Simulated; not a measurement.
# F6BBa, a composed functional: a self-consistent calculation at fixed positions

Program: an electronic-structure code (development build), plane waves with its own PAW datasets. The cell is a known structure type with other elements put in, at an estimated volume. It was generated, and needn't be a real material.

## Input

Lengths are in Å, energies in eV and positions fractional. Keys for the starting density, mixing and convergence are left out.

```yaml
crystal:
  lattice:
    - [3.487175, 2.013326, 2.268512]
    - [-3.487175, 2.013326, 2.268512]
    - [0.0, -4.026642, 2.268512]
  atoms:
    - { symbol: F, position: [0.2515, 0.9227, 0.2515] }
    - { symbol: F, position: [0.2515, 0.2515, 0.9227] }
    - { symbol: F, position: [0.9227, 0.2515, 0.2515] }
    - { symbol: F, position: [0.7485, 0.0773, 0.7485] }
    - { symbol: F, position: [0.0773, 0.7485, 0.7485] }
    - { symbol: F, position: [0.7485, 0.7485, 0.0773] }
    - { symbol: B, position: [0.0, 0.0, 0.0] }
    - { symbol: Ba, position: [0.5, 0.5, 0.5] }
kpoints:
  mp_grid: { grid: [4, 4, 4], shift: [0.0, 0.0, 0.0] }
magnetization:
  spin_polarized: false
scf:
  occupations: { method: gaussian, width: 0.052 }
  lower_state_search: "off"
hamiltonian:
  pseudopotentials: { kind: paw }
  xc: { exchange: pbe, correlation: pbe }
basis:
  ecutwfc: 420
```

## Result

- Free energy: -10959.2893 eV per cell, -1369.9112 eV per atom (its zero depends on the PAW datasets)
- Energy extrapolated to zero smearing: -10959.2835 eV per cell
- Valence electrons: 55
- k-points at the start of the run: 13
- Spin: not polarised

Electrons near each atom are the smooth valence density's integral over a sphere (radii in Å: F 0.96, B 1.15, Ba 1.40). The spheres may overlap, only waves up to 11 Å⁻¹ are summed, and the values aren't ionic charges.

| Atom | Electrons |
|---|---|
| F 1 | 6.69 |
| F 2 | 6.69 |
| F 3 | 6.69 |
| F 4 | 6.69 |
| F 5 | 6.69 |
| F 6 | 6.69 |
| B 7 | 3.76 |
| Ba 8 | 7.36 |

Long-wave Fourier components of the smooth valence density, as its integral over the cell times exp(-iG·r), in electrons:

| h k l | d, Å | Re | Im |
|---|---|---|---|
| 0 0 1 | 4.517 | 6.77 | 0.00 |
| 0 1 0 | 4.517 | 6.77 | 0.00 |
| 1 0 0 | 4.517 | 6.77 | 0.00 |
| 0 1 -1 | 3.487 | 6.25 | 0.00 |
| 1 0 -1 | 3.487 | 6.25 | 0.00 |
| 1 -1 0 | 3.487 | 6.25 | 0.00 |
| 0 1 1 | 2.965 | 3.44 | 0.00 |
| 1 0 1 | 2.965 | 3.44 | 0.00 |
| 1 1 0 | 2.965 | 3.44 | 0.00 |
| 1 1 -1 | 2.760 | 7.17 | 0.00 |
| 1 -1 1 | 2.760 | 7.17 | 0.00 |
| 1 -1 -1 | 2.760 | 7.17 | 0.00 |
| 1 1 1 | 2.268 | -25.2 | 0.00 |
| 0 0 2 | 2.259 | -10.7 | 0.00 |

This state isn't known to be the ground state.
